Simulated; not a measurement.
# Sn10Li4, r2SCAN: a self-consistent calculation at fixed positions

Program: an electronic-structure code (development build), plane waves with its own PAW datasets. The cell matches entry 2106975 of the Crystallography Open Database, at 0.989 times its volume per atom.

## Input

Lengths are in Å, energies in eV and positions fractional. Keys for the starting density, mixing and convergence are left out.

```yaml
crystal:
  lattice:
    - [10.23586434, 0.0, 0.0]
    - [0.0, 10.23586434, 0.0]
    - [0.0, 0.0, 3.11340044]
  atoms:
    - { symbol: Sn, position: [0.2954, 0.4324, 0.0] }
    - { symbol: Sn, position: [0.5676, 0.2954, 0.0] }
    - { symbol: Sn, position: [0.7046, 0.5676, 0.0] }
    - { symbol: Sn, position: [0.4324, 0.7046, 0.0] }
    - { symbol: Sn, position: [0.7954, 0.0676, 0.0] }
    - { symbol: Sn, position: [0.0676, 0.2046, 0.0] }
    - { symbol: Sn, position: [0.2046, 0.9324, 0.0] }
    - { symbol: Sn, position: [0.9324, 0.7954, 0.0] }
    - { symbol: Li, position: [0.172, 0.672, 0.5] }
    - { symbol: Li, position: [0.328, 0.172, 0.5] }
    - { symbol: Li, position: [0.828, 0.328, 0.5] }
    - { symbol: Li, position: [0.672, 0.828, 0.5] }
    - { symbol: Sn, position: [0.0, 0.5, 0.0] }
    - { symbol: Sn, position: [0.5, 0.0, 0.0] }
kpoints:
  mp_grid: { grid: [2, 2, 6], shift: [0.0, 0.0, 0.0] }
magnetization:
  spin_polarized: false
scf:
  occupations: { method: cold, width: 0.0105 }
hamiltonian:
  pseudopotentials: { kind: paw }
  xc: r2scan
basis:
  ecutwfc: 500
```

## Result

- Free energy: -61209.2393 eV per cell, -4372.0885 eV per atom (its zero depends on the PAW datasets)
- Energy extrapolated to zero smearing: -61209.2391 eV per cell
- Valence electrons: 152
- k-points at the start of the run: 12
- Spin: not polarised

Electrons near each atom are the smooth valence density's integral over a sphere (radii in Å: Sn 1.40, Li 1.40). The spheres may overlap, only waves up to 11 Å⁻¹ are summed, and the values aren't ionic charges.

| Atom | Electrons |
|---|---|
| Sn 1 | 12.20 |
| Sn 2 | 12.20 |
| Sn 3 | 12.20 |
| Sn 4 | 12.20 |
| Sn 5 | 12.20 |
| Sn 6 | 12.20 |
| Sn 7 | 12.20 |
| Sn 8 | 12.20 |
| Li 9 | 2.61 |
| Li 10 | 2.61 |
| Li 11 | 2.61 |
| Li 12 | 2.61 |
| Sn 13 | 12.26 |
| Sn 14 | 12.26 |

Long-wave Fourier components of the smooth valence density, as its integral over the cell times exp(-iG·r), in electrons:

| h k l | d, Å | Re | Im |
|---|---|---|---|
| 1 1 0 | 7.238 | -1.71 | 0.00 |
| 1 -1 0 | 7.238 | -1.71 | 0.00 |
| 0 2 0 | 5.118 | 9.14 | 0.00 |
| 2 0 0 | 5.118 | 9.14 | 0.00 |
| 1 2 0 | 4.578 | 14.8 | 0.00 |
| 1 -2 0 | 4.578 | -14.8 | 0.00 |
| 2 1 0 | 4.578 | -14.8 | 0.00 |
| 2 -1 0 | 4.578 | 14.8 | 0.00 |
| 2 2 0 | 3.619 | -20.6 | 0.00 |
| 2 -2 0 | 3.619 | -20.6 | 0.00 |
| 1 3 0 | 3.237 | -34.8 | 0.00 |
| 1 -3 0 | 3.237 | -34.8 | 0.00 |
| 3 1 0 | 3.237 | -34.8 | 0.00 |
| 3 -1 0 | 3.237 | -34.8 | 0.00 |

This state isn't known to be the ground state.
